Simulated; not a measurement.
# SiCu3, RPBE: a self-consistent calculation at fixed positions

Program: an electronic-structure code (development build), plane waves with its own PAW datasets. The cell is a known structure type with other elements put in, at an estimated volume. It was generated, and needn't be a real material.

## Input

Lengths are in Å, energies in eV and positions fractional. Keys for the starting density, mixing and convergence are left out.

```yaml
crystal:
  lattice:
    - [0.0, 2.8729716, 2.8729716]
    - [2.8729716, 0.0, 2.8729716]
    - [2.8729716, 2.8729716, 0.0]
  atoms:
    - { symbol: Si, position: [0.0, 0.0, 0.0] }
    - { symbol: Cu, position: [0.5, 0.5, 0.5], spin: 1, spin_axis: [-0.8336, 0.54454, 0.09266] }
    - { symbol: Cu, position: [0.25, 0.25, 0.25], spin: 1, spin_axis: [-0.86259, -0.02191, 0.50543] }
    - { symbol: Cu, position: [0.75, 0.75, 0.75], spin: 1, spin_axis: [0.57068, 0.75111, -0.3319] }
kpoints:
  mp_grid: { grid: [5, 5, 5], shift: [0.0, 0.0, 0.0] }
magnetization:
  noncollinear: true
  spin_orbit: false
scf:
  occupations: { method: fermi_dirac, width: 0.1467 }
hamiltonian:
  pseudopotentials: { kind: paw }
  xc: rpbe
basis:
  ecutwfc: 420
```

## Result

- Free energy: -20529.9661 eV per cell, -5132.4915 eV per atom (its zero depends on the PAW datasets)
- Energy extrapolated to zero smearing: -20529.9362 eV per cell
- Valence electrons: 61
- k-points at the start of the run: 14
- Spin: spinor wavefunctions, with every site's spin moment under 0.01 μB

Electrons near each atom are the smooth valence density's integral over a sphere (radii in Å: Si 1.40, Cu 1.40). The spheres may overlap, only waves up to 11 Å⁻¹ are summed, and the values aren't ionic charges.

| Atom | Electrons |
|---|---|
| Si 1 | 3.40 |
| Cu 2 | 18.76 |
| Cu 3 | 18.80 |
| Cu 4 | 18.80 |

Long-wave Fourier components of the smooth valence density, as the integral over the cell of the density times exp(-iG·r), in electrons:

| h k l | d, Å | Re | Im |
|---|---|---|---|
| 0 0 1 | 3.317 | -13.8 | 0.00 |
| 0 1 0 | 3.317 | -13.8 | 0.00 |
| 1 0 0 | 3.317 | -13.8 | 0.00 |
| 1 1 1 | 3.317 | -13.8 | 0.00 |
| 0 1 1 | 2.873 | -13.3 | 0.00 |
| 1 0 1 | 2.873 | -13.3 | 0.00 |
| 1 1 0 | 2.873 | -13.3 | 0.00 |
| 0 1 -1 | 2.031 | 34.4 | 0.00 |
| 1 0 -1 | 2.031 | 34.4 | 0.00 |
| 1 1 2 | 2.031 | 34.4 | 0.00 |
| 1 2 1 | 2.031 | 34.4 | 0.00 |
| 1 -1 0 | 2.031 | 34.4 | 0.00 |
| 2 1 1 | 2.031 | 34.4 | 0.00 |
| 0 1 2 | 1.732 | -10.2 | 0.00 |

This state isn't known to be the ground state.
